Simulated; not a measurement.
# InGa3Y2, r2SCAN: a self-consistent calculation at fixed positions

Program: an electronic-structure code (development build), plane waves with its own PAW datasets. The cell is a crystal's, with a point defect. It was generated, and needn't be a real material.

## Input

Lengths are in Å, energies in eV and positions fractional. Keys for the starting density, mixing and convergence are left out.

```yaml
crystal:
  lattice:
    - [2.083921, 3.617026, 0.032168]
    - [-2.234172, 3.703774, -0.034515]
    - [0.13023, -0.002646, 8.477082]
  atoms:
    - { symbol: In, position: [0.329891, 0.344611, 0.245345] }
    - { symbol: Ga, position: [0.340767, 0.319619, 0.744888] }
    - { symbol: Ga, position: [0.673791, 0.660489, 0.259907] }
    - { symbol: Ga, position: [0.659927, 0.63843, 0.748761] }
    - { symbol: "Y", position: [0.992996, 0.013983, 0.007678] }
    - { symbol: "Y", position: [0.029102, 0.990118, 0.502732] }
kpoints:
  mp_grid: { grid: [5, 5, 2], shift: [0.5, 0.0, 0.0] }
magnetization:
  spin_polarized: false
scf:
  occupations: { method: fermi_dirac, width: 0.0324 }
  lower_state_search: "off"
hamiltonian:
  pseudopotentials: { kind: paw }
  xc: r2scan
basis:
  ecutwfc: 500
```

## Result

- Free energy: -24705.5910 eV per cell, -4117.5985 eV per atom (its zero depends on the PAW datasets)
- Energy extrapolated to zero smearing: -24705.5848 eV per cell
- Valence electrons: 74
- k-points at the start of the run: 26
- Spin: not polarised

Electrons near each atom are the smooth valence density's integral over a sphere (radii in Å: In 1.40, Ga 1.40, Y 1.40). The spheres may overlap, only waves up to 11 Å⁻¹ are summed, and the values aren't ionic charges.

| Atom | Electrons |
|---|---|
| In 1 | 11.93 |
| Ga 2 | 12.27 |
| Ga 3 | 12.46 |
| Ga 4 | 12.27 |
| Y 5 | 8.74 |
| Y 6 | 8.77 |

Long-wave Fourier components of the smooth valence density, as its integral over the cell times exp(-iG·r), in electrons:

| h k l | d, Å | Re | Im |
|---|---|---|---|
| 0 0 1 | 8.474 | -0.92 | 0.03 |
| 0 0 2 | 4.237 | -27.1 | -1.05 |
| 0 1 0 | 3.784 | -8.50 | -0.47 |
| 1 1 0 | 3.658 | -4.99 | -2.97 |
| 1 0 0 | 3.652 | -7.25 | 0.33 |
| 0 1 -1 | 3.490 | -2.26 | -0.76 |
| 0 1 1 | 3.421 | 2.96 | -2.10 |
| 1 0 1 | 3.386 | 1.73 | -1.35 |
| 1 1 1 | 3.359 | 0.54 | 1.45 |
| 1 1 -1 | 3.358 | 0.28 | 0.56 |
| 1 0 -1 | 3.322 | -0.86 | 2.91 |
| 0 1 -2 | 2.861 | 29.7 | 0.33 |
| 0 0 3 | 2.825 | 2.01 | -2.22 |
| 1 0 2 | 2.803 | 24.6 | -2.73 |

This state isn't known to be the ground state.
